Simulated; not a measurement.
# Te2Pb2, PBE: a self-consistent calculation at fixed positions

Program: an electronic-structure code (development build), plane waves with its own PAW datasets. The cell is a crystal's, with a point defect. It was generated, and needn't be a real material.

## Input

Lengths are in Å, energies in eV and positions fractional. Keys for the starting density, mixing and convergence are left out.

```yaml
crystal:
  lattice:
    - [-3.164343, 0.008366, 3.164014]
    - [3.145772, -0.008479, 3.145443]
    - [-0.016844, 6.295475, -0.000113]
  atoms:
    - { symbol: Te, position: [0.951222, 0.001562, 0.488608] }
    - { symbol: Pb, position: [0.49898, 0.486234, 0.005378] }
    - { symbol: Te, position: [0.005862, 0.985802, 0.013521] }
    - { symbol: Pb, position: [0.503974, 0.487308, 0.502015] }
kpoints:
  mp_grid: { grid: [4, 4, 3], shift: [0.5, 0.5, 0.0] }
magnetization:
  spin_polarized: false
scf:
  occupations: { method: fermi_dirac, width: 0.0252 }
  lower_state_search: "off"
hamiltonian:
  pseudopotentials: { kind: paw }
  xc: pbe
basis:
  ecutwfc: 420
```

## Result

- Free energy: -37772.6816 eV per cell, -9443.1704 eV per atom (its zero depends on the PAW datasets)
- Energy extrapolated to zero smearing: -37772.6792 eV per cell
- Valence electrons: 60
- k-points at the start of the run: 24
- Spin: not polarised

Electrons near each atom are the smooth valence density's integral over a sphere (radii in Å: Te 1.40, Pb 1.40). The spheres may overlap, only waves up to 11 Å⁻¹ are summed, and the values aren't ionic charges.

| Atom | Electrons |
|---|---|
| Te 1 | 14.09 |
| Pb 2 | 11.99 |
| Te 3 | 14.08 |
| Pb 4 | 12.02 |

Long-wave Fourier components of the smooth valence density, as its integral over the cell times exp(-iG·r), in electrons:

| h k l | d, Å | Re | Im |
|---|---|---|---|
| 0 0 1 | 6.295 | -0.02 | -2.41 |
| 1 0 0 | 4.475 | 3.47 | 3.42 |
| 0 1 0 | 4.449 | 4.07 | -0.72 |
| 1 0 1 | 3.654 | 0.70 | -5.46 |
| 1 0 -1 | 3.641 | 0.32 | -2.50 |
| 0 1 -1 | 3.640 | -0.10 | 2.54 |
| 0 1 1 | 3.627 | 0.02 | -0.49 |
| 1 -1 0 | 3.155 | 34.6 | 0.37 |
| 1 1 0 | 3.155 | 34.8 | 4.53 |
| 0 0 2 | 3.148 | 34.9 | -0.98 |
| 1 -1 1 | 2.827 | 0.46 | -5.24 |
| 1 1 -1 | 2.821 | 0.09 | -0.37 |
| 1 1 1 | 2.820 | 0.58 | -3.39 |
| 1 -1 -1 | 2.815 | 0.27 | -2.22 |

This state isn't known to be the ground state.
